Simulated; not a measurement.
# Na5InO6, PBE: a self-consistent calculation at fixed positions

Program: an electronic-structure code (development build), plane waves with its own PAW datasets. The cell is a known structure type with other elements put in, at an estimated volume. It was generated, and needn't be a real material.

## Input

Lengths are in Å, energies in eV and positions fractional. Keys for the starting density, mixing and convergence are left out.

```yaml
crystal:
  lattice:
    - [2.879812, 4.420906, 0.0]
    - [2.879812, -4.420906, 0.0]
    - [2.035853, 0.0, -5.300804]
  atoms:
    - { symbol: Na, position: [0.6667, 0.3333, 0.0] }
    - { symbol: Na, position: [0.3333, 0.6667, 0.0] }
    - { symbol: Na, position: [0.8263, 0.1737, 0.5] }
    - { symbol: Na, position: [0.1737, 0.8263, 0.5] }
    - { symbol: Na, position: [0.5, 0.5, 0.5] }
    - { symbol: In, position: [0.0, 0.0, 0.0] }
    - { symbol: O, position: [0.6552, 0.9306, 0.2129] }
    - { symbol: O, position: [0.0694, 0.3448, 0.7871] }
    - { symbol: O, position: [0.3448, 0.0694, 0.7871] }
    - { symbol: O, position: [0.9306, 0.6552, 0.2129] }
    - { symbol: O, position: [0.7974, 0.7974, 0.7994] }
    - { symbol: O, position: [0.2026, 0.2026, 0.2006] }
kpoints:
  mp_grid: { grid: [4, 4, 4], shift: [0.0, 0.0, 0.0] }
magnetization:
  spin_polarized: false
scf:
  occupations: { method: fermi_dirac, width: 0.0796 }
  lower_state_search: "off"
hamiltonian:
  pseudopotentials: { kind: paw }
  xc: pbe
basis:
  ecutwfc: 420
```

## Result

- Free energy: -16426.5008 eV per cell, -1368.8751 eV per atom (its zero depends on the PAW datasets)
- Energy extrapolated to zero smearing: -16426.4012 eV per cell
- Valence electrons: 94
- k-points at the start of the run: 24
- Spin: not polarised

Electrons near each atom are the smooth valence density's integral over a sphere (radii in Å: Na 1.40, In 1.40, O 0.95). The spheres may overlap, only waves up to 11 Å⁻¹ are summed, and the values aren't ionic charges.

| Atom | Electrons |
|---|---|
| Na 1 | 8.74 |
| Na 2 | 8.74 |
| Na 3 | 8.52 |
| Na 4 | 8.52 |
| Na 5 | 8.61 |
| In 6 | 13.79 |
| O 7 | 5.70 |
| O 8 | 5.70 |
| O 9 | 5.70 |
| O 10 | 5.70 |
| O 11 | 5.65 |
| O 12 | 5.65 |

Long-wave Fourier components of the smooth valence density, as its integral over the cell times exp(-iG·r), in electrons:

| h k l | d, Å | Re | Im |
|---|---|---|---|
| 0 0 1 | 5.301 | 11.2 | 0.00 |
| 0 1 0 | 4.594 | 8.46 | 0.00 |
| 1 0 0 | 4.594 | 8.46 | 0.00 |
| 1 -1 0 | 4.421 | 8.19 | 0.00 |
| 0 1 1 | 4.159 | 7.31 | 0.00 |
| 1 0 1 | 4.159 | 7.31 | 0.00 |
| 1 -1 1 | 3.395 | 4.23 | 0.00 |
| 1 -1 -1 | 3.395 | 4.23 | 0.00 |
| 0 1 -1 | 3.041 | -0.18 | 0.00 |
| 1 0 -1 | 3.041 | -0.18 | 0.00 |
| 1 1 1 | 2.844 | -1.19 | 0.00 |
| 1 1 0 | 2.688 | 17.3 | 0.00 |
| 0 1 2 | 2.678 | -4.86 | 0.00 |
| 1 0 2 | 2.678 | -4.86 | 0.00 |

This state isn't known to be the ground state.
